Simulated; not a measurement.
# CoPt2CrDyBrBi2O4, r2SCAN: a self-consistent calculation at fixed positions

Program: an electronic-structure code (development build), plane waves with its own PAW datasets. The cell is a stack of two films. It was generated, and needn't be a real material.

## Input

Lengths are in Å, energies in eV and positions fractional. Keys for the starting density, mixing and convergence are left out.

```yaml
crystal:
  lattice:
    - [3.853701, 0.077911, 0.050107]
    - [0.078658, 3.958045, -0.003897]
    - [0.184001, -0.014174, 14.166169]
  atoms:
    - { symbol: Co, position: [0.957833, 0.418144, 0.065773] }
    - { symbol: Pt, position: [0.444337, 0.935461, 0.068016] }
    - { symbol: Pt, position: [0.44401, 0.432366, 0.197417] }
    - { symbol: Cr, position: [0.952952, 0.936163, 0.193044] }
    - { symbol: Dy, position: [0.739764, 0.638946, 0.444175] }
    - { symbol: Br, position: [0.766885, 0.629197, 0.781239] }
    - { symbol: Bi, position: [0.230124, 0.151488, 0.930141] }
    - { symbol: Bi, position: [0.243185, 0.172485, 0.622243] }
    - { symbol: O, position: [0.241069, 0.658376, 0.352448] }
    - { symbol: O, position: [0.741792, 0.151938, 0.348126] }
    - { symbol: O, position: [0.247103, 0.658915, 0.539223] }
    - { symbol: O, position: [0.742123, 0.146991, 0.540139] }
kpoints:
  mp_grid: { grid: [5, 5, 2], shift: [0.5, 0.0, 0.0] }
magnetization:
  spin_polarized: false
scf:
  occupations: { method: fermi_dirac, width: 0.0104 }
  lower_state_search: standard
hamiltonian:
  pseudopotentials: { kind: paw }
  xc: r2scan
basis:
  ecutwfc: 500
```

## Result

- Free energy: -74088.1471 eV per cell, -6174.0123 eV per atom (its zero depends on the PAW datasets)
- Energy extrapolated to zero smearing: -74088.1445 eV per cell
- Valence electrons: 148
- k-points at the start of the run: 26
- Spin: not polarised

Electrons near each atom are the smooth valence density's integral over a sphere (radii in Å: Co 1.39, Pt 1.40, Cr 1.40, Dy 1.40, Br 1.40, Bi 1.40, O 0.95). The spheres may overlap, only waves up to 11 Å⁻¹ are summed, and the values aren't ionic charges.

| Atom | Electrons |
|---|---|
| Co 1 | 16.73 |
| Pt 2 | 17.33 |
| Pt 3 | 16.88 |
| Cr 4 | 13.08 |
| Dy 5 | 17.77 |
| Br 6 | 6.07 |
| Bi 7 | 13.09 |
| Bi 8 | 12.64 |
| O 9 | 5.48 |
| O 10 | 5.45 |
| O 11 | 5.69 |
| O 12 | 5.70 |

Long-wave Fourier components of the smooth valence density, as its integral over the cell times exp(-iG·r), in electrons:

| h k l | d, Å | Re | Im |
|---|---|---|---|
| 0 0 1 | 14.162 | 9.02 | -34.0 |
| 0 0 2 | 7.081 | 22.5 | -26.0 |
| 0 0 3 | 4.721 | -11.4 | -9.80 |
| 0 1 0 | 3.956 | -3.71 | -5.17 |
| 1 0 0 | 3.850 | 0.20 | -3.05 |
| 0 1 -1 | 3.813 | 0.76 | -21.1 |
| 0 1 1 | 3.807 | 17.4 | -5.43 |
| 1 0 1 | 3.740 | 12.7 | -12.4 |
| 1 0 -1 | 3.691 | -7.13 | -18.3 |
| 0 0 4 | 3.541 | -6.96 | 1.72 |
| 0 1 -2 | 3.457 | 12.1 | 6.74 |
| 0 1 2 | 3.449 | -11.6 | -5.22 |
| 1 0 2 | 3.420 | -10.6 | 1.51 |
| 1 0 -2 | 3.346 | 15.5 | 2.00 |

This state isn't known to be the ground state.
